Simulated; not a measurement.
# V4Se4Te4Ga, PBE: a self-consistent calculation at fixed positions

Program: an electronic-structure code (development build), plane waves with its own PAW datasets. The cell is a known structure type with other elements put in, at an estimated volume. It was generated, and needn't be a real material.

## Input

Lengths are in Å, energies in eV and positions fractional. Keys for the starting density, mixing and convergence are left out.

```yaml
crystal:
  lattice:
    - [0.0, 5.225074, 5.225074]
    - [5.225074, 0.0, 5.225074]
    - [5.225074, 5.225074, 0.0]
  atoms:
    - { symbol: V, position: [0.4025, 0.4025, 0.4025], spin: 2.0 }
    - { symbol: V, position: [0.7925, 0.4025, 0.4025], spin: 2.0 }
    - { symbol: V, position: [0.4025, 0.4025, 0.7925], spin: 2.0 }
    - { symbol: V, position: [0.4025, 0.7925, 0.4025], spin: 2.0 }
    - { symbol: Se, position: [0.6338, 0.6338, 0.6338] }
    - { symbol: Se, position: [0.0986, 0.6338, 0.6338] }
    - { symbol: Se, position: [0.6338, 0.6338, 0.0986] }
    - { symbol: Se, position: [0.6338, 0.0986, 0.6338] }
    - { symbol: Te, position: [0.1372, 0.1372, 0.1372] }
    - { symbol: Te, position: [0.5884, 0.1372, 0.1372] }
    - { symbol: Te, position: [0.1372, 0.1372, 0.5884] }
    - { symbol: Te, position: [0.1372, 0.5884, 0.1372] }
    - { symbol: Ga, position: [0.0, 0.0, 0.0] }
kpoints:
  mp_grid: { grid: [3, 3, 3], shift: [0.0, 0.0, 0.0] }
magnetization:
  spin_polarized: true
scf:
  occupations: { method: gaussian, width: 0.0795 }
hamiltonian:
  pseudopotentials: { kind: paw }
  xc: pbe
basis:
  ecutwfc: 420
```

## Result

- Free energy: -65235.6911 eV per cell, -5018.1301 eV per atom (its zero depends on the PAW datasets)
- Energy extrapolated to zero smearing: -65235.6891 eV per cell
- Valence electrons: 193
- k-points at the start of the run: 4
- Spin: collinear
- Total spin moment of the cell: about 5.0 μB

Electrons near each atom are the smooth valence density's integral over a sphere (radii in Å: V 1.40, Se 1.40, Te 1.40, Ga 1.40). The spheres may overlap, only waves up to 11 Å⁻¹ are summed, and the values aren't ionic charges. The spin moments are the program's own, from other spheres that don't overlap.

| Atom | Electrons | Spin moment, μB |
|---|---|---|
| V 1 | 12.25 | 1.18 |
| V 2 | 12.25 | 1.18 |
| V 3 | 12.25 | 1.18 |
| V 4 | 12.25 | 1.18 |
| Se 5 | 15.09 | -0.07 |
| Se 6 | 15.09 | -0.07 |
| Se 7 | 15.09 | -0.07 |
| Se 8 | 15.09 | -0.07 |
| Te 9 | 14.26 | -0.05 |
| Te 10 | 14.26 | -0.05 |
| Te 11 | 14.26 | -0.05 |
| Te 12 | 14.26 | -0.05 |
| Ga 13 | 12.46 | 0.00 |

Long-wave Fourier components of the smooth valence density, as its integral over the cell times exp(-iG·r), in electrons:

| h k l | d, Å | Re | Im |
|---|---|---|---|
| 0 0 1 | 6.033 | -15.3 | -8.94 |
| 0 1 0 | 6.033 | -15.3 | -8.94 |
| 1 0 0 | 6.033 | -15.3 | -8.94 |
| 1 1 1 | 6.033 | -15.3 | 8.94 |
| 0 1 1 | 5.225 | 12.1 | 0.00 |
| 1 0 1 | 5.225 | 12.1 | 0.00 |
| 1 1 0 | 5.225 | 12.1 | 0.00 |
| 0 1 -1 | 3.695 | 16.0 | 0.00 |
| 1 0 -1 | 3.695 | 16.0 | 0.00 |
| 1 1 2 | 3.695 | 16.0 | 0.00 |
| 1 -1 0 | 3.695 | 16.0 | 0.00 |
| 1 2 1 | 3.695 | 16.0 | 0.00 |
| 2 1 1 | 3.695 | 16.0 | 0.00 |
| 0 1 2 | 3.151 | 17.5 | -8.46 |

This state isn't known to be the ground state.
